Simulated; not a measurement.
# Al3Tm2Sn2, PBE: a self-consistent calculation at fixed positions

Program: an electronic-structure code (development build), plane waves with its own PAW datasets. The cell is a known structure type with other elements put in, at an estimated volume. It was generated, and needn't be a real material.

## Input

Lengths are in Å, energies in eV and positions fractional. Keys for the starting density, mixing and convergence are left out.

```yaml
crystal:
  lattice:
    - [0.0, 4.24458719, 0.0]
    - [5.31976502, -2.1222941, 0.0]
    - [1.25955813, 0.0, -6.82390898]
  atoms:
    - { symbol: Al, position: [0.0, 0.0, 0.0] }
    - { symbol: Tm, position: [0.61933, 0.23866, 0.67687], spin: 2.0 }
    - { symbol: Tm, position: [0.38067, 0.76134, 0.32313], spin: -2.0 }
    - { symbol: Al, position: [0.3051, 0.6102, 0.8669] }
    - { symbol: Al, position: [0.6949, 0.3898, 0.1331] }
    - { symbol: Sn, position: [0.0943, 0.1886, 0.3613] }
    - { symbol: Sn, position: [0.9057, 0.8114, 0.6387] }
kpoints:
  mp_grid: { grid: [5, 4, 3], shift: [0.5, 0.5, 0.0] }
magnetization:
  spin_polarized: true
scf:
  occupations: { method: cold, width: 0.0177 }
hamiltonian:
  pseudopotentials: { kind: paw }
  xc: pbe
basis:
  ecutwfc: 420
```

## Result

- Free energy: -39485.4517 eV per cell, -5640.7788 eV per atom (its zero depends on the PAW datasets)
- Energy extrapolated to zero smearing: -39485.4518 eV per cell
- Valence electrons: 83
- k-points at the start of the run: 30
- Spin: collinear
- Total spin moment of the cell: about 0.0 μB

Electrons near each atom are the smooth valence density's integral over a sphere (radii in Å: Al 1.40, Tm 1.40, Sn 1.40). The spheres may overlap, only waves up to 11 Å⁻¹ are summed, and the values aren't ionic charges. The spin moments are the program's own, from other spheres that don't overlap.

| Atom | Electrons | Spin moment, μB |
|---|---|---|
| Al 1 | 1.94 | 0.00 |
| Tm 2 | 20.90 | 1.33 |
| Tm 3 | 20.90 | -1.33 |
| Al 4 | 1.96 | 0.00 |
| Al 5 | 1.96 | 0.00 |
| Sn 6 | 12.64 | 0.00 |
| Sn 7 | 12.64 | 0.00 |

Long-wave Fourier components of the smooth valence density, as its integral over the cell times exp(-iG·r), in electrons:

| h k l | d, Å | Re | Im |
|---|---|---|---|
| 0 0 1 | 6.824 | -29.4 | 0.00 |
| 0 1 0 | 5.231 | 10.4 | 0.00 |
| 0 1 1 | 4.572 | 10.9 | 0.00 |
| 1 0 0 | 3.933 | -9.41 | 0.00 |
| 1 -1 0 | 3.933 | -9.41 | 0.00 |
| 0 1 -1 | 3.830 | -22.8 | 0.00 |
| 1 0 1 | 3.513 | -25.9 | 0.00 |
| 1 -1 -1 | 3.513 | -25.9 | 0.00 |
| 0 0 2 | 3.412 | -22.9 | 0.00 |
| 1 0 -1 | 3.311 | 28.5 | 0.00 |
| 1 -1 1 | 3.311 | 28.5 | 0.00 |
| 0 1 2 | 3.130 | -12.6 | 0.00 |
| 1 1 0 | 2.695 | 16.0 | 0.00 |
| 1 -2 0 | 2.695 | 16.0 | 0.00 |

This state isn't known to be the ground state. An open f shell has many self-consistent states, and a run often ends in a higher one.
